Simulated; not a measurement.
# Mn4Sn2, r2SCANh: a self-consistent calculation at fixed positions

Program: an electronic-structure code (development build), plane waves with its own PAW datasets. The cell matches entry 1538808 of the Crystallography Open Database, at 0.976 times its volume per atom.

## Input

Lengths are in Å, energies in eV and positions fractional. Keys for the starting density, mixing and convergence are left out.

```yaml
crystal:
  lattice:
    - [2.177952, 3.77232, 0.0]
    - [-2.177952, 3.77232, 0.0]
    - [0.0, 0.0, 5.412151]
  atoms:
    - { symbol: Mn, position: [0.3333, 0.3334, 0.75], spin: 4.5 }
    - { symbol: Mn, position: [0.6666, 0.6667, 0.25], spin: -4.5 }
    - { symbol: Mn, position: [0.0, 0.0, 0.0], spin: 4.5 }
    - { symbol: Mn, position: [0.0, 0.0, 0.5], spin: -4.5 }
    - { symbol: Sn, position: [0.3333, 0.3334, 0.25], spin: 0.0 }
    - { symbol: Sn, position: [0.6666, 0.6667, 0.75], spin: 0.0 }
kpoints:
  mp_grid: { grid: [3, 3, 2], shift: [0, 0, 0] }
magnetization:
  spin_polarized: true
scf:
  occupations: { method: fermi_dirac }
hamiltonian:
  pseudopotentials: { kind: paw }
  xc: r2scanh
basis:
  ecutwfc: 500
```

## Result

The hybrid ran on the mesh above. Its free energy and density were then corrected to a 5×5×4 mesh, by adding the change that an r2SCAN run showed between the two meshes.

- Free energy: -27689.7193 eV per cell, -4614.9532 eV per atom (its zero depends on the PAW datasets)
- Valence electrons: 88
- k-points at the start of the run: 10
- Spin: collinear
- Total spin moment of the cell: about -13.3 μB

Electrons near each atom are the smooth valence density's integral over a sphere (radii in Å: Mn 1.40, Sn 1.40). The spheres may overlap, only waves up to 11 Å⁻¹ are summed, and the values aren't ionic charges. The spin moments are the program's own, from other spheres that don't overlap.

| Atom | Electrons | Spin moment, μB |
|---|---|---|
| Mn 1 | 14.70 | -3.33 |
| Mn 2 | 14.70 | -3.33 |
| Mn 3 | 14.42 | -3.51 |
| Mn 4 | 14.42 | -3.51 |
| Sn 5 | 12.68 | 0.13 |
| Sn 6 | 12.68 | 0.13 |

Long-wave Fourier components of the smooth valence density, as its integral over the cell times exp(-iG·r), in electrons:

| h k l | d, Å | Re | Im |
|---|---|---|---|
| 0 1 0 | 3.772 | 2.04 | 0.01 |
| 1 0 0 | 3.772 | 2.04 | -0.01 |
| 1 1 0 | 3.772 | 2.06 | 0.00 |
| 0 1 1 | 3.095 | 3.87 | 0.00 |
| 0 1 -1 | 3.095 | -3.87 | 0.00 |
| 1 0 1 | 3.095 | 3.87 | 0.00 |
| 1 0 -1 | 3.095 | -3.87 | 0.00 |
| 1 1 1 | 3.095 | -3.87 | 0.00 |
| 1 1 -1 | 3.095 | 3.87 | 0.00 |
| 0 0 2 | 2.706 | -15.0 | 0.00 |
| 0 1 2 | 2.199 | 30.6 | 0.00 |
| 0 1 -2 | 2.199 | 30.6 | 0.00 |
| 1 0 2 | 2.199 | 30.6 | 0.00 |
| 1 0 -2 | 2.199 | 30.6 | 0.00 |

This state isn't known to be the ground state.
